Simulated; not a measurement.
# P4Si2Mg2, a composed functional: a self-consistent calculation at fixed positions

Program: an electronic-structure code (development build), plane waves with its own PAW datasets. The cell is a slab in vacuum. It was generated, and needn't be a real material.

## Input

Lengths are in Å, energies in eV and positions fractional. Keys for the starting density, mixing and convergence are left out.

```yaml
crystal:
  lattice:
    - [5.688566, 0.0, 0.0]
    - [-2.837731, -5.782, 0.0]
    - [0.0, 0.0, 12.224878]
  atoms:
    - { symbol: P, position: [0.92956, 0.276598, 0.03199] }
    - { symbol: P, position: [0.854763, 0.165361, 0.353235] }
    - { symbol: P, position: [0.4962, 0.528359, 0.217283] }
    - { symbol: P, position: [0.210079, 0.863535, 0.106989] }
    - { symbol: Si, position: [0.25257, 0.450979, 0.399339] }
    - { symbol: Si, position: [0.325728, 0.596659, 0.082724] }
    - { symbol: Mg, position: [0.905517, 0.843695, 0.280695] }
    - { symbol: Mg, position: [0.691978, 0.289393, 0.189022] }
kpoints:
  mp_grid: { grid: [4, 3, 1], shift: [0.5, 0.5, 0.0] }
magnetization:
  spin_polarized: false
scf:
  occupations: { method: gaussian, width: 0.1274 }
  lower_state_search: "off"
hamiltonian:
  pseudopotentials: { kind: paw }
  xc: { exchange: { pbe: 0.12, slater: 0.88 }, correlation: lyp }
basis:
  ecutwfc: 420
```

## Result

- Free energy: -7850.5648 eV per cell, -981.3206 eV per atom (its zero depends on the PAW datasets)
- Energy extrapolated to zero smearing: -7850.5384 eV per cell
- Valence electrons: 48
- k-points at the start of the run: 6
- Spin: not polarised

Electrons near each atom are the smooth valence density's integral over a sphere (radii in Å: P 1.39, Si 1.40, Mg 1.40). The spheres may overlap, only waves up to 11 Å⁻¹ are summed, and the values aren't ionic charges.

| Atom | Electrons |
|---|---|
| P 1 | 4.13 |
| P 2 | 4.45 |
| P 3 | 4.78 |
| P 4 | 4.33 |
| Si 5 | 2.91 |
| Si 6 | 3.68 |
| Mg 7 | 8.99 |
| Mg 8 | 9.24 |

Long-wave Fourier components of the smooth valence density, as its integral over the cell times exp(-iG·r), in electrons:

| h k l | d, Å | Re | Im |
|---|---|---|---|
| 0 0 1 | 12.225 | 8.47 | -34.6 |
| 0 0 2 | 6.112 | -12.6 | -5.80 |
| 0 1 0 | 5.782 | -2.06 | -4.14 |
| 0 1 1 | 5.227 | -3.59 | -1.39 |
| 0 1 -1 | 5.227 | -0.79 | -2.31 |
| 1 0 0 | 5.107 | 5.51 | 8.92 |
| 1 -1 0 | 5.102 | -0.57 | 0.85 |
| 1 0 1 | 4.712 | 8.24 | -3.66 |
| 1 0 -1 | 4.712 | -11.3 | 2.15 |
| 1 -1 1 | 4.708 | -9.72 | -4.51 |
| 1 -1 -1 | 4.708 | -3.78 | -0.20 |
| 0 1 2 | 4.200 | -4.17 | 1.61 |
| 0 1 -2 | 4.200 | 0.74 | -5.86 |
| 0 0 3 | 4.075 | -0.49 | 3.53 |

This state isn't known to be the ground state.
